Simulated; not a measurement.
# Tm2Co3Sn, PBE: a self-consistent calculation at fixed positions

Program: an electronic-structure code (development build), plane waves with its own PAW datasets. The cell is a crystal's, with a point defect. It was generated, and needn't be a real material.

## Input

Lengths are in Å, energies in eV and positions fractional. Keys for the starting density, mixing and convergence are left out.

```yaml
crystal:
  lattice:
    - [-0.045709, 3.679506, 3.803554]
    - [3.631427, -0.027047, 3.784892]
    - [3.685464, 3.714881, -0.081084]
  atoms:
    - { symbol: Tm, position: [0.970599, 0.988419, 0.05079] }
    - { symbol: Tm, position: [0.20943, 0.244603, 0.283] }
    - { symbol: Co, position: [0.650391, 0.591447, 0.654061] }
    - { symbol: Sn, position: [0.232227, 0.591998, 0.562638] }
    - { symbol: Co, position: [0.530268, 0.695011, 0.148819] }
    - { symbol: Co, position: [0.577427, 0.167906, 0.618494] }
kpoints:
  mp_grid: { grid: [4, 4, 4], shift: [0.5, 0.5, 0.5] }
magnetization:
  spin_polarized: false
scf:
  occupations: { method: fermi_dirac }
  lower_state_search: "off"
hamiltonian:
  pseudopotentials: { kind: paw }
  xc: pbe
basis:
  ecutwfc: 420
```

## Result

- Free energy: -47221.6636 eV per cell, -7870.2773 eV per atom (its zero depends on the PAW datasets)
- Energy extrapolated to zero smearing: -47221.2116 eV per cell
- Valence electrons: 111
- k-points at the start of the run: 32
- Spin: not polarised

Electrons near each atom are the smooth valence density's integral over a sphere (radii in Å: Tm 1.40, Co 1.39, Sn 1.40). The spheres may overlap, only waves up to 11 Å⁻¹ are summed, and the values aren't ionic charges.

| Atom | Electrons |
|---|---|
| Tm 1 | 20.99 |
| Tm 2 | 21.05 |
| Co 3 | 16.62 |
| Sn 4 | 13.45 |
| Co 5 | 17.25 |
| Co 6 | 17.11 |

Long-wave Fourier components of the smooth valence density, as its integral over the cell times exp(-iG·r), in electrons:

| h k l | d, Å | Re | Im |
|---|---|---|---|
| 0 0 1 | 4.384 | -6.25 | -10.1 |
| 1 0 0 | 4.330 | -11.7 | -3.71 |
| 0 1 0 | 4.301 | 0.48 | -2.61 |
| 1 1 1 | 4.261 | 0.91 | -1.96 |
| 1 1 0 | 3.833 | 7.08 | -5.67 |
| 1 0 1 | 3.710 | -3.52 | -7.62 |
| 0 1 1 | 3.680 | 16.5 | 2.03 |
| 1 0 -1 | 2.691 | 37.2 | 15.3 |
| 0 1 -1 | 2.688 | 23.4 | 19.4 |
| 2 1 1 | 2.644 | 32.2 | 25.9 |
| 1 2 1 | 2.620 | 23.5 | -0.73 |
| 1 1 2 | 2.615 | 23.5 | 1.63 |
| 1 -1 0 | 2.610 | 30.8 | 9.77 |
| 1 1 -1 | 2.324 | 25.0 | -17.7 |

This state isn't known to be the ground state.
